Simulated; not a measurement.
# F8Ag2Na2, r2SCAN: a self-consistent calculation at fixed positions

Program: an electronic-structure code (development build), plane waves with its own PAW datasets. The cell is a slab in vacuum. It was generated, and needn't be a real material.

## Input

Lengths are in Å, energies in eV and positions fractional. Keys for the starting density, mixing and convergence are left out.

```yaml
crystal:
  lattice:
    - [6.608299, 0.0, 0.0]
    - [2.480514, 5.078178, 0.0]
    - [0.0, 0.0, 13.11652]
  atoms:
    - { symbol: F, position: [0.944825, 0.674699, 0.155098] }
    - { symbol: F, position: [0.001155, 0.188684, 0.210915] }
    - { symbol: F, position: [0.813251, 0.415155, 0.035873] }
    - { symbol: F, position: [0.172664, 0.723731, 0.326916] }
    - { symbol: F, position: [0.567781, 0.565929, 0.242275] }
    - { symbol: F, position: [0.596468, 0.021042, 0.300017] }
    - { symbol: F, position: [0.390062, 0.953862, 0.116411] }
    - { symbol: F, position: [0.32509, 0.521763, 0.058817] }
    - { symbol: Ag, position: [0.065093, 0.437536, 0.034293] }
    - { symbol: Ag, position: [0.301737, 0.86804, 0.224557] }
    - { symbol: Na, position: [0.677246, 0.133057, 0.151908] }
    - { symbol: Na, position: [0.872687, 0.561252, 0.313624] }
kpoints:
  mp_grid: { grid: [3, 4, 1], shift: [0.5, 0.5, 0.0] }
magnetization:
  spin_polarized: false
scf:
  occupations: { method: fermi_dirac, width: 0.0444 }
  lower_state_search: "off"
hamiltonian:
  pseudopotentials: { kind: paw }
  xc: r2scan
basis:
  ecutwfc: 500
```

## Result

- Free energy: -24656.9439 eV per cell, -2054.7453 eV per atom (its zero depends on the PAW datasets)
- Energy extrapolated to zero smearing: -24656.9173 eV per cell
- Valence electrons: 112
- k-points at the start of the run: 6
- Spin: not polarised

Electrons near each atom are the smooth valence density's integral over a sphere (radii in Å: F 0.96, Ag 1.40, Na 1.40). The spheres may overlap, only waves up to 11 Å⁻¹ are summed, and the values aren't ionic charges.

| Atom | Electrons |
|---|---|
| F 1 | 6.65 |
| F 2 | 6.69 |
| F 3 | 6.80 |
| F 4 | 6.68 |
| F 5 | 6.74 |
| F 6 | 6.61 |
| F 7 | 6.86 |
| F 8 | 6.66 |
| Ag 9 | 18.56 |
| Ag 10 | 19.12 |
| Na 11 | 8.27 |
| Na 12 | 8.28 |

Long-wave Fourier components of the smooth valence density, as the integral over the cell of the density times exp(-iG·r), in electrons:

| h k l | d, Å | Re | Im |
|---|---|---|---|
| 0 0 1 | 13.117 | 41.4 | -78.4 |
| 0 0 2 | 6.558 | -21.9 | -29.0 |
| 1 0 0 | 5.938 | 10.6 | -10.5 |
| 1 0 1 | 5.409 | 4.34 | -6.00 |
| 1 0 -1 | 5.409 | 16.7 | -7.11 |
| 1 1 0 | 5.128 | -8.97 | -14.0 |
| 0 1 0 | 5.078 | -12.8 | 10.3 |
| 1 1 1 | 4.776 | -23.5 | -6.11 |
| 1 1 -1 | 4.776 | 1.97 | -2.61 |
| 0 1 1 | 4.736 | -1.26 | -14.9 |
| 0 1 -1 | 4.736 | -31.6 | -5.34 |
| 1 0 2 | 4.402 | 9.55 | -0.92 |
| 1 0 -2 | 4.402 | 19.8 | 0.04 |
| 0 0 3 | 4.372 | 9.14 | 4.31 |

This state isn't known to be the ground state.
